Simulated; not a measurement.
# Li2O3Pr, PBE +U: a self-consistent calculation at fixed positions

Program: an electronic-structure code (development build), plane waves with its own PAW datasets. The cell is a slab in vacuum. It was generated, and needn't be a real material.

## Input

Lengths are in Å, energies in eV and positions fractional. Keys for the starting density, mixing and convergence are left out.

```yaml
crystal:
  lattice:
    - [5.375881, 0.0, 0.0]
    - [-1.921079, 5.484696, 0.0]
    - [0.0, 0.0, 14.804198]
  atoms:
    - { symbol: Li, position: [0.455436, 0.031781, 0.15731] }
    - { symbol: Li, position: [0.714007, 0.439405, 0.034995] }
    - { symbol: O, position: [0.070586, 0.755413, 0.118408] }
    - { symbol: O, position: [0.829676, 0.145986, 0.130931] }
    - { symbol: O, position: [0.321411, 0.353691, 0.08969] }
    - { symbol: Pr, position: [0.018482, 0.019787, 0.023079] }
kpoints:
  mp_grid: { grid: [4, 4, 1], shift: [0.0, 0.0, 0.0] }
magnetization:
  spin_polarized: true
scf:
  occupations: { method: fermi_dirac }
hamiltonian:
  pseudopotentials: { kind: paw }
  xc: pbe
  hubbard:
    projectors: all-electron-ortho-atomic
    sites: [{ species: Pr, l: f, u: 5.24, j: 0.5 }]
basis:
  ecutwfc: 420
```

## Result

- Free energy: -9045.0549 eV per cell, -1507.5091 eV per atom (its zero depends on the PAW datasets)
- Energy extrapolated to zero smearing: -9045.0086 eV per cell
- Valence electrons: 37
- k-points at the start of the run: 10
- Spin: collinear
- Total spin moment of the cell: about 1.0 μB

Electrons near each atom are the smooth valence density's integral over a sphere (radii in Å: Li 1.40, O 0.95, Pr 1.40). The spheres may overlap, only waves up to 11 Å⁻¹ are summed, and the values aren't ionic charges. The spin moments are the program's own, from other spheres that don't overlap.

| Atom | Electrons | Spin moment, μB |
|---|---|---|
| Li 1 | 2.75 | 0.00 |
| Li 2 | 2.47 | 0.00 |
| O 3 | 5.46 | -0.31 |
| O 4 | 5.49 | -0.37 |
| O 5 | 5.42 | -0.39 |
| Pr 6 | 10.68 | 1.83 |

Eigenvalues of the Hubbard occupation matrices (spin up; spin down):

- Pr 6 4f: 0.00 0.01 0.02 0.03 0.04 0.97 0.99; 0.00 0.01 0.01 0.01 0.01 0.02 0.02

Long-wave Fourier components of the smooth valence density, as its integral over the cell times exp(-iG·r), in electrons:

| h k l | d, Å | Re | Im |
|---|---|---|---|
| 0 0 1 | 14.804 | 30.1 | -16.8 |
| 0 0 2 | 7.402 | 14.3 | -24.0 |
| 0 1 0 | 5.485 | 9.72 | -5.90 |
| 0 1 1 | 5.143 | 5.26 | -8.37 |
| 0 1 -1 | 5.143 | 10.4 | -1.47 |
| 1 0 0 | 5.074 | 11.8 | -2.12 |
| 0 0 3 | 4.935 | -0.66 | -19.3 |
| 1 0 1 | 4.800 | 9.66 | -5.58 |
| 1 0 -1 | 4.800 | 11.3 | 1.50 |
| 1 -1 0 | 4.549 | 7.34 | -1.93 |
| 0 1 2 | 4.407 | -0.01 | -6.62 |
| 0 1 -2 | 4.407 | 7.60 | 1.28 |
| 1 -1 1 | 4.348 | 7.83 | -1.20 |
| 1 -1 -1 | 4.348 | 8.72 | -2.56 |

This state isn't known to be the ground state. An open f shell has many self-consistent states, and a run often ends in a higher one.
